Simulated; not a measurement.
# Co2Si2Ho, PBE: a self-consistent calculation at fixed positions

Program: an electronic-structure code (development build), plane waves with its own PAW datasets. The cell is a known structure type with other elements put in, at an estimated volume. It was generated, and needn't be a real material.

## Input

Lengths are in Å, energies in eV and positions fractional. Keys for the starting density, mixing and convergence are left out.

```yaml
crystal:
  lattice:
    - [0.0, 3.846284, 0.0]
    - [3.846284, 0.0, 0.0]
    - [1.923142, 1.923142, -5.009146]
  atoms:
    - { symbol: Co, position: [0.75, 0.25, 0.5] }
    - { symbol: Co, position: [0.25, 0.75, 0.5] }
    - { symbol: Si, position: [0.375, 0.375, 0.25] }
    - { symbol: Si, position: [0.625, 0.625, 0.75] }
    - { symbol: Ho, position: [0.0, 0.0, 0.0] }
kpoints:
  mp_grid: { grid: [5, 5, 4], shift: [0.5, 0.5, 0.5] }
magnetization:
  spin_polarized: false
scf:
  occupations: { method: cold, width: 0.0427 }
  lower_state_search: "off"
hamiltonian:
  pseudopotentials: { kind: paw }
  xc: pbe
basis:
  ecutwfc: 420
```

## Result

- Free energy: -22844.2225 eV per cell, -4568.8445 eV per atom (its zero depends on the PAW datasets)
- Energy extrapolated to zero smearing: -22844.2269 eV per cell
- Valence electrons: 63
- k-points at the start of the run: 30
- Spin: not polarised

Electrons near each atom are the smooth valence density's integral over a sphere (radii in Å: Co 1.39, Si 1.40, Ho 1.40). The spheres may overlap, only waves up to 11 Å⁻¹ are summed, and the values aren't ionic charges.

| Atom | Electrons |
|---|---|
| Co 1 | 17.08 |
| Co 2 | 17.08 |
| Si 3 | 3.79 |
| Si 4 | 3.79 |
| Ho 5 | 19.02 |

Long-wave Fourier components of the smooth valence density, as its integral over the cell times exp(-iG·r), in electrons:

| h k l | d, Å | Re | Im |
|---|---|---|---|
| 0 0 1 | 5.009 | -12.8 | 0.00 |
| 0 1 0 | 3.591 | 12.8 | 0.00 |
| 0 1 1 | 3.591 | 12.8 | 0.00 |
| 1 0 0 | 3.591 | 12.8 | 0.00 |
| 1 0 1 | 3.591 | 12.8 | 0.00 |
| 1 1 1 | 2.720 | -9.73 | 0.00 |
| 1 -1 0 | 2.720 | -9.73 | 0.00 |
| 0 1 2 | 2.522 | 12.7 | 0.00 |
| 0 1 -1 | 2.522 | 12.7 | 0.00 |
| 1 0 2 | 2.522 | 12.7 | 0.00 |
| 1 0 -1 | 2.522 | 12.7 | 0.00 |
| 0 0 2 | 2.505 | 33.2 | 0.00 |
| 1 1 0 | 2.390 | 33.2 | 0.00 |
| 1 1 2 | 2.390 | 33.2 | 0.00 |

This state isn't known to be the ground state.
